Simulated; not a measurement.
# Sc8B15Si, PBEsol: a self-consistent calculation at fixed positions

Program: an electronic-structure code (development build), plane waves with its own PAW datasets. The cell is a crystal's, with a point defect. It was generated, and needn't be a real material.

## Input

Lengths are in Å, energies in eV and positions fractional. Keys for the starting density, mixing and convergence are left out.

```yaml
crystal:
  lattice:
    - [4.824388, 2.749128, -0.10061]
    - [-3.22937, 5.520966, 0.157074]
    - [-1.814875, 2.847581, 7.112168]
  atoms:
    - { symbol: Sc, position: [0.00585, 0.988305, 0.01986] }
    - { symbol: Sc, position: [0.978839, 0.505751, 0.003195] }
    - { symbol: Sc, position: [0.497524, 0.994636, 0.502053] }
    - { symbol: Sc, position: [0.493726, 0.733274, 0.012204] }
    - { symbol: Sc, position: [0.489318, 0.482891, 0.509969] }
    - { symbol: Sc, position: [0.496583, 0.234935, 0.009471] }
    - { symbol: Sc, position: [0.995666, 0.747854, 0.4978] }
    - { symbol: Sc, position: [0.999486, 0.231618, 0.504534] }
    - { symbol: B, position: [0.668869, 0.867742, 0.251207] }
    - { symbol: B, position: [0.637344, 0.369672, 0.245766] }
    - { symbol: B, position: [0.160293, 0.115745, 0.257149] }
    - { symbol: B, position: [0.162564, 0.854937, 0.757099] }
    - { symbol: B, position: [0.157602, 0.605823, 0.259181] }
    - { symbol: B, position: [0.177107, 0.365856, 0.752256] }
    - { symbol: B, position: [0.667703, 0.113622, 0.740502] }
    - { symbol: B, position: [0.6869, 0.636108, 0.749734] }
    - { symbol: B, position: [0.361957, 0.355353, 0.257234] }
    - { symbol: Si, position: [0.321394, 0.87724, 0.249572] }
    - { symbol: B, position: [0.826434, 0.596499, 0.240546] }
    - { symbol: B, position: [0.82319, 0.36323, 0.769823] }
    - { symbol: B, position: [0.842776, 0.12142, 0.241002] }
    - { symbol: B, position: [0.821306, 0.856341, 0.761531] }
    - { symbol: B, position: [0.345423, 0.616222, 0.738787] }
    - { symbol: B, position: [0.334126, 0.125565, 0.764136] }
kpoints:
  mp_grid: { grid: [3, 3, 3], shift: [0.0, 0.5, 0.5] }
magnetization:
  spin_polarized: false
scf:
  occupations: { method: fermi_dirac }
  lower_state_search: "off"
hamiltonian:
  pseudopotentials: { kind: paw }
  xc: pbesol
basis:
  ecutwfc: 420
```

## Result

- Free energy: -19819.2878 eV per cell, -825.8037 eV per atom (its zero depends on the PAW datasets)
- Energy extrapolated to zero smearing: -19819.1461 eV per cell
- Valence electrons: 137
- k-points at the start of the run: 14
- Spin: not polarised

Electrons near each atom are the smooth valence density's integral over a sphere (radii in Å: Sc 1.40, B 1.15, Si 1.40). The spheres may overlap, only waves up to 11 Å⁻¹ are summed, and the values aren't ionic charges.

| Atom | Electrons |
|---|---|
| Sc 1 | 10.03 |
| Sc 2 | 9.96 |
| Sc 3 | 9.99 |
| Sc 4 | 9.97 |
| Sc 5 | 9.95 |
| Sc 6 | 10.03 |
| Sc 7 | 9.94 |
| Sc 8 | 9.83 |
| B 9 | 3.12 |
| B 10 | 3.39 |
| B 11 | 3.35 |
| B 12 | 2.93 |
| B 13 | 3.14 |
| B 14 | 3.09 |
| B 15 | 3.03 |
| B 16 | 3.23 |
| B 17 | 3.29 |
| Si 18 | 4.82 |
| B 19 | 3.07 |
| B 20 | 2.93 |
| B 21 | 3.08 |
| B 22 | 3.27 |
| B 23 | 3.01 |
| B 24 | 3.06 |

Long-wave Fourier components of the smooth valence density, as its integral over the cell times exp(-iG·r), in electrons:

| h k l | d, Å | Re | Im |
|---|---|---|---|
| 0 0 1 | 7.024 | 0.46 | -2.47 |
| 0 1 1 | 5.927 | -0.98 | -0.28 |
| 0 1 0 | 5.712 | 1.04 | 0.40 |
| 1 0 0 | 5.550 | -0.83 | -0.15 |
| 1 0 -1 | 4.433 | 0.72 | 1.84 |
| 1 0 1 | 4.280 | -0.19 | 0.89 |
| 1 -1 -1 | 4.101 | 0.13 | -2.09 |
| 1 1 1 | 4.003 | -0.80 | -3.29 |
| 1 1 0 | 3.992 | 0.55 | 0.93 |
| 1 -1 0 | 3.969 | 1.76 | -3.28 |
| 0 1 2 | 3.869 | 0.71 | -0.20 |
| 0 1 -1 | 3.691 | -0.60 | 2.19 |
| 0 0 2 | 3.512 | 29.9 | -4.66 |
| 1 -1 -2 | 3.228 | -1.48 | 0.34 |

This state isn't known to be the ground state.
